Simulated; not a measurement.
# CoCl2, PBE0: a self-consistent calculation at fixed positions

Program: an electronic-structure code (development build), plane waves with its own PAW datasets. The cell is strained, with displaced atoms. It was generated, and needn't be a real material.

## Input

Lengths are in Å, energies in eV and positions fractional. Keys for the starting density, mixing and convergence are left out.

```yaml
crystal:
  lattice:
    - [3.482132, -0.020138, 0.018308]
    - [-1.758506, 3.053233, 0.068399]
    - [-1.717063, 1.170294, 5.795779]
  atoms:
    - { symbol: Co, position: [0.96619, 0.013079, 0.995227], spin: 3.0 }
    - { symbol: Cl, position: [0.54237, 0.387649, 0.71899] }
    - { symbol: Cl, position: [0.368688, 0.574849, 0.242042] }
kpoints:
  mp_grid: { grid: [6, 6, 3], shift: [0, 0, 0] }
magnetization:
  spin_polarized: true
scf:
  occupations: { method: gaussian, width: 0.0933 }
hamiltonian:
  pseudopotentials: { kind: paw }
  xc: pbe0
basis:
  ecutwfc: 420
```

## Result

- Free energy: -7288.1014 eV per cell, -2429.3671 eV per atom (its zero depends on the PAW datasets)
- Energy extrapolated to zero smearing: -7288.1014 eV per cell
- Valence electrons: 31
- k-points at the start of the run: 56
- Spin: collinear
- Total spin moment of the cell: about 3.0 μB

Electrons near each atom are the smooth valence density's integral over a sphere (radii in Å: Co 1.39, Cl 1.28). The spheres may overlap, only waves up to 11 Å⁻¹ are summed, and the values aren't ionic charges. The spin moments are the program's own, from other spheres that don't overlap.

| Atom | Electrons | Spin moment, μB |
|---|---|---|
| Co 1 | 15.90 | 2.70 |
| Cl 2 | 6.26 | 0.10 |
| Cl 3 | 6.29 | 0.11 |

Long-wave Fourier components of the smooth valence density, as its integral over the cell times exp(-iG·r), in electrons:

| h k l | d, Å | Re | Im |
|---|---|---|---|
| 0 0 1 | 5.773 | 14.4 | 0.40 |
| 1 -1 -1 | 3.000 | 5.39 | 3.00 |
| 1 0 0 | 2.979 | 6.36 | 0.96 |
| 0 1 0 | 2.969 | 6.61 | -1.69 |
| 0 1 1 | 2.915 | 16.2 | 0.33 |
| 0 0 2 | 2.887 | 5.77 | -0.90 |
| 1 -1 0 | 2.852 | 14.2 | 3.94 |
| 1 0 -1 | 2.810 | 15.4 | 2.74 |
| 1 0 1 | 2.510 | 8.71 | 1.75 |
| 1 -1 -2 | 2.505 | 9.39 | 2.78 |
| 0 1 -1 | 2.431 | 8.51 | -1.25 |
| 0 1 2 | 2.345 | 14.0 | 0.92 |
| 1 -1 1 | 2.266 | 13.4 | 4.36 |
| 1 0 -2 | 2.233 | 13.4 | 1.70 |

This state isn't known to be the ground state.
